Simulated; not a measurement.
# S6Nd, r2SCAN: a self-consistent calculation at fixed positions

Program: an electronic-structure code (development build), plane waves with its own PAW datasets. The system is an isolated atom, molecule or cluster in a periodic box.

## Input

Lengths are in Å, energies in eV and positions fractional. Keys for the starting density, mixing and convergence are left out.

```yaml
crystal:
  lattice:
    - [16.097397, 0.0, 0.0]
    - [0.0, 16.097397, 0.0]
    - [0.0, 0.0, 16.097397]
  atoms:
    - { symbol: S, position: [0.5, 0.5, 0.324935217] }
    - { symbol: S, position: [0.5, 0.324935217, 0.5] }
    - { symbol: S, position: [0.675064783, 0.5, 0.5] }
    - { symbol: S, position: [0.324935217, 0.5, 0.5] }
    - { symbol: S, position: [0.5, 0.675064783, 0.5] }
    - { symbol: S, position: [0.5, 0.5, 0.675064783] }
    - { symbol: Nd, position: [0.5, 0.5, 0.5] }
kpoints:
  mp_grid: { grid: [1, 1, 1], shift: [0.0, 0.0, 0.0] }
magnetization:
  spin_polarized: false
scf:
  occupations: { method: fermi_dirac }
  lower_state_search: standard
hamiltonian:
  pseudopotentials: { kind: paw }
  xc: r2scan
basis:
  ecutwfc: 500
```

## Result

- Free energy: -12768.8142 eV per cell, -1824.1163 eV per atom (its zero depends on the PAW datasets)
- Energy extrapolated to zero smearing: -12768.5197 eV per cell
- Valence electrons: 50
- k-points at the start of the run: 1
- Spin: not polarised

Electrons near each atom are the smooth valence density's integral over a sphere (radii in Å: S 1.32, Nd 1.40). The spheres may overlap, only waves up to 11 Å⁻¹ are summed, and the values aren't ionic charges.

| Atom | Electrons |
|---|---|
| S 1 | 4.84 |
| S 2 | 4.84 |
| S 3 | 4.84 |
| S 4 | 4.84 |
| S 5 | 4.84 |
| S 6 | 4.84 |
| Nd 7 | 11.38 |

Long-wave Fourier components of the smooth valence density, as its integral over the cell times exp(-iG·r), in electrons:

| h k l | d, Å | Re | Im |
|---|---|---|---|
| 0 0 1 | 16.097 | -42.0 | 0.00 |
| 0 1 0 | 16.097 | -42.0 | 0.00 |
| 1 0 0 | 16.097 | -42.0 | 0.00 |
| 0 1 1 | 11.383 | 34.5 | 0.00 |
| 0 1 -1 | 11.383 | 34.5 | 0.00 |
| 1 0 1 | 11.383 | 34.5 | 0.00 |
| 1 0 -1 | 11.383 | 34.5 | 0.00 |
| 1 1 0 | 11.383 | 34.5 | 0.00 |
| 1 -1 0 | 11.383 | 34.5 | 0.00 |
| 1 1 1 | 9.294 | -27.5 | 0.00 |
| 1 1 -1 | 9.294 | -27.5 | 0.00 |
| 1 -1 1 | 9.294 | -27.5 | 0.00 |
| 1 -1 -1 | 9.294 | -27.5 | 0.00 |
| 0 0 2 | 8.049 | 27.2 | 0.00 |

This state isn't known to be the ground state.
